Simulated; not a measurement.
# Sr2InTaO6, r2SCAN: a self-consistent calculation at fixed positions

Program: an electronic-structure code (development build), plane waves with its own PAW datasets. The cell is strained, with displaced atoms. It was generated, and needn't be a real material.

## Input

Lengths are in Å, energies in eV and positions fractional. Keys for the starting density, mixing and convergence are left out.

```yaml
crystal:
  lattice:
    - [-2.72061, 2.692658, 3.827881]
    - [2.916152, -2.979577, 4.178399]
    - [2.683484, 2.942448, -4.031118]
  atoms:
    - { symbol: Sr, position: [0.256419, 0.756898, 0.503705] }
    - { symbol: Sr, position: [0.763838, 0.248499, 0.492665] }
    - { symbol: In, position: [0.999621, 0.996959, 0.998088] }
    - { symbol: Ta, position: [0.506517, 0.471983, 0.989471] }
    - { symbol: O, position: [0.238458, 0.29601, 0.028622] }
    - { symbol: O, position: [0.728275, 0.719595, 0.944078] }
    - { symbol: O, position: [0.20406, 0.226486, 0.515026] }
    - { symbol: O, position: [0.269546, 0.76556, 0.975581] }
    - { symbol: O, position: [0.803789, 0.781365, 0.495932] }
    - { symbol: O, position: [0.750242, 0.229589, 0.031641] }
kpoints:
  mp_grid: { grid: [4, 4, 5], shift: [0.5, 0.5, 0.0] }
magnetization:
  spin_polarized: false
scf:
  occupations: { method: fermi_dirac }
  lower_state_search: "off"
hamiltonian:
  pseudopotentials: { kind: paw }
  xc: r2scan
basis:
  ecutwfc: 500
```

## Result

- Free energy: -26089.6828 eV per cell, -2608.9683 eV per atom (its zero depends on the PAW datasets)
- Energy extrapolated to zero smearing: -26089.6828 eV per cell
- Valence electrons: 82
- k-points at the start of the run: 40
- Spin: not polarised

Electrons near each atom are the smooth valence density's integral over a sphere (radii in Å: Sr 1.40, In 1.40, Ta 1.40, O 0.95). The spheres may overlap, only waves up to 11 Å⁻¹ are summed, and the values aren't ionic charges.

| Atom | Electrons |
|---|---|
| Sr 1 | 8.08 |
| Sr 2 | 8.10 |
| In 3 | 12.43 |
| Ta 4 | 11.83 |
| O 5 | 5.82 |
| O 6 | 5.80 |
| O 7 | 5.87 |
| O 8 | 5.77 |
| O 9 | 5.82 |
| O 10 | 5.87 |

Long-wave Fourier components of the smooth valence density, as the integral over the cell of the density times exp(-iG·r), in electrons:

| h k l | d, Å | Re | Im |
|---|---|---|---|
| 0 1 -1 | 4.760 | 1.75 | -0.81 |
| 0 1 0 | 4.693 | 1.71 | -1.17 |
| 1 0 -1 | 4.477 | -4.01 | 0.95 |
| 1 0 0 | 4.451 | 3.41 | 0.28 |
| 1 1 -1 | 3.991 | 13.5 | 1.73 |
| 1 -1 0 | 3.987 | 15.1 | 1.00 |
| 0 0 1 | 3.945 | 15.1 | 1.52 |
| 0 2 -1 | 2.951 | 13.8 | 2.63 |
| 1 1 -2 | 2.827 | 13.7 | -0.03 |
| 1 -1 1 | 2.812 | 12.8 | 1.99 |
| 1 -1 -1 | 2.797 | 11.8 | -1.68 |
| 1 1 0 | 2.785 | 13.8 | -0.22 |
| 2 0 -1 | 2.707 | 10.8 | -2.32 |
| 1 2 -2 | 2.475 | 0.16 | -0.70 |

This state isn't known to be the ground state.
